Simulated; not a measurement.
# Cm2Cl6, r2SCAN +U: a self-consistent calculation at fixed positions

Program: an electronic-structure code (development build), plane waves with its own PAW datasets. The cell matches entry 4031518 of the Crystallography Open Database, at 1.001 times its volume per atom.

## Input

Lengths are in Å, energies in eV and positions fractional. Keys for the starting density, mixing and convergence are left out.

```yaml
crystal:
  lattice:
    - [3.688361, 6.388427, 0.0]
    - [-3.688361, 6.388427, 0.0]
    - [0.0, 0.0, 4.186374]
  atoms:
    - { symbol: Cm, position: [0.3333, 0.3334, 0.25], spin: 7.0 }
    - { symbol: Cm, position: [0.6666, 0.6667, 0.75], spin: -7.0 }
    - { symbol: Cl, position: [0.3882, 0.9136, 0.25] }
    - { symbol: Cl, position: [0.0864, 0.3018, 0.75] }
    - { symbol: Cl, position: [0.6982, 0.3882, 0.25] }
    - { symbol: Cl, position: [0.6118, 0.0864, 0.75] }
    - { symbol: Cl, position: [0.9136, 0.6982, 0.25] }
    - { symbol: Cl, position: [0.3018, 0.6118, 0.75] }
kpoints:
  mp_grid: { grid: [3, 3, 4], shift: [0.0, 0.0, 0.0] }
magnetization:
  spin_polarized: true
scf:
  occupations: { method: fermi_dirac }
hamiltonian:
  pseudopotentials: { kind: paw }
  xc: r2scan
  hubbard:
    projectors: all-electron-ortho-atomic
    sites: [{ species: Cm, l: f, u_eff: 2.56 }]
    double_counting: amf
basis:
  ecutwfc: 500
```

## Result

- Free energy: -38923.0891 eV per cell, -4865.3861 eV per atom (its zero depends on the PAW datasets)
- Energy extrapolated to zero smearing: -38923.0891 eV per cell
- Valence electrons: 78
- k-points at the start of the run: 19 (the crystal's symmetry wasn't imposed)
- Spin: collinear
- Total spin moment of the cell: about 0.0 μB

Electrons near each atom are the smooth valence density's integral over a sphere (radii in Å: Cm 1.40, Cl 1.28). The spheres may overlap, only waves up to 11 Å⁻¹ are summed, and the values aren't ionic charges. The spin moments are the program's own, from other spheres that don't overlap.

| Atom | Electrons | Spin moment, μB |
|---|---|---|
| Cm 1 | 15.16 | 0.95 |
| Cm 2 | 15.16 | -0.95 |
| Cl 3 | 6.28 | 0.00 |
| Cl 4 | 6.28 | 0.00 |
| Cl 5 | 6.28 | 0.00 |
| Cl 6 | 6.28 | 0.00 |
| Cl 7 | 6.28 | 0.00 |
| Cl 8 | 6.28 | 0.00 |

Long-wave Fourier components of the smooth valence density, as its integral over the cell times exp(-iG·r), in electrons:

| h k l | d, Å | Re | Im |
|---|---|---|---|
| 0 1 0 | 6.388 | -17.7 | 0.00 |
| 1 0 0 | 6.388 | -17.7 | 0.00 |
| 1 1 0 | 6.388 | -17.7 | 0.00 |
| 1 -1 0 | 3.688 | 12.6 | 0.01 |
| 1 2 0 | 3.688 | 12.6 | -0.01 |
| 2 1 0 | 3.688 | 12.6 | 0.01 |
| 0 1 1 | 3.502 | -11.9 | 0.01 |
| 0 1 -1 | 3.502 | 11.9 | -0.01 |
| 1 0 1 | 3.502 | -11.9 | -0.01 |
| 1 0 -1 | 3.502 | 11.9 | 0.01 |
| 1 1 1 | 3.502 | 11.9 | 0.00 |
| 1 1 -1 | 3.502 | -11.9 | 0.00 |
| 0 2 0 | 3.194 | -11.2 | 0.01 |
| 2 0 0 | 3.194 | -11.2 | -0.01 |

This state isn't known to be the ground state. An open f shell has many self-consistent states, and a run often ends in a higher one.
